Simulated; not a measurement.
# Ga4I4Te4, a composed functional: a self-consistent calculation at fixed positions

Program: an electronic-structure code (development build), plane waves with its own PAW datasets. The cell is a known structure type with other elements put in, at an estimated volume. It was generated, and needn't be a real material.

## Input

Lengths are in Å, energies in eV and positions fractional. Keys for the starting density, mixing and convergence are left out.

```yaml
crystal:
  lattice:
    - [6.18504, 0.0, 0.0]
    - [0.0, 15.289267, 0.0]
    - [0.0, 0.0, 4.314309]
  atoms:
    - { symbol: Ga, position: [0.0208, 0.3135, 0.0] }
    - { symbol: Ga, position: [0.9792, 0.6865, 0.0] }
    - { symbol: Ga, position: [0.5208, 0.1865, 0.5] }
    - { symbol: Ga, position: [0.4792, 0.8135, 0.5] }
    - { symbol: I, position: [0.2636, 0.428, 0.0] }
    - { symbol: I, position: [0.7364, 0.572, 0.0] }
    - { symbol: I, position: [0.7636, 0.072, 0.5] }
    - { symbol: I, position: [0.2364, 0.928, 0.5] }
    - { symbol: Te, position: [0.245, 0.1563, 0.0] }
    - { symbol: Te, position: [0.755, 0.8437, 0.0] }
    - { symbol: Te, position: [0.745, 0.3437, 0.5] }
    - { symbol: Te, position: [0.255, 0.6563, 0.5] }
kpoints:
  mp_grid: { grid: [3, 2, 4], shift: [0.0, 0.5, 0.0] }
magnetization:
  spin_polarized: false
scf:
  occupations: { method: fermi_dirac }
  lower_state_search: "off"
hamiltonian:
  pseudopotentials: { kind: paw }
  xc: { exchange: { b88: 0.74, slater: 0.26 }, correlation: pbe }
basis:
  ecutwfc: 420
```

## Result

- Free energy: -72700.5911 eV per cell, -6058.3826 eV per atom (its zero depends on the PAW datasets)
- Energy extrapolated to zero smearing: -72700.5908 eV per cell
- Valence electrons: 184
- k-points at the start of the run: 6
- Spin: not polarised

Electrons near each atom are the smooth valence density's integral over a sphere (radii in Å: Ga 1.40, I 1.40, Te 1.40). The spheres may overlap, only waves up to 11 Å⁻¹ are summed, and the values aren't ionic charges.

| Atom | Electrons |
|---|---|
| Ga 1 | 12.11 |
| Ga 2 | 12.11 |
| Ga 3 | 12.11 |
| Ga 4 | 12.11 |
| I 5 | 15.20 |
| I 6 | 15.20 |
| I 7 | 15.20 |
| I 8 | 15.20 |
| Te 9 | 14.02 |
| Te 10 | 14.02 |
| Te 11 | 14.02 |
| Te 12 | 14.02 |

Long-wave Fourier components of the smooth valence density, as its integral over the cell times exp(-iG·r), in electrons:

| h k l | d, Å | Re | Im |
|---|---|---|---|
| 0 2 0 | 7.645 | -17.6 | 0.00 |
| 1 1 0 | 5.734 | -12.3 | 0.00 |
| 1 -1 0 | 5.734 | -12.3 | 0.00 |
| 1 2 0 | 4.808 | 0.05 | 0.00 |
| 1 -2 0 | 4.808 | -0.05 | 0.00 |
| 0 1 1 | 4.152 | -35.5 | 0.00 |
| 0 1 -1 | 4.152 | -35.5 | 0.00 |
| 1 3 0 | 3.933 | 37.0 | 0.00 |
| 1 -3 0 | 3.933 | 37.0 | 0.00 |
| 0 4 0 | 3.822 | -44.1 | 0.00 |
| 1 0 1 | 3.538 | 36.3 | 0.00 |
| 1 0 -1 | 3.538 | 36.3 | 0.00 |
| 1 1 1 | 3.447 | -59.2 | 0.00 |
| 1 1 -1 | 3.447 | -59.2 | 0.00 |

This state isn't known to be the ground state.
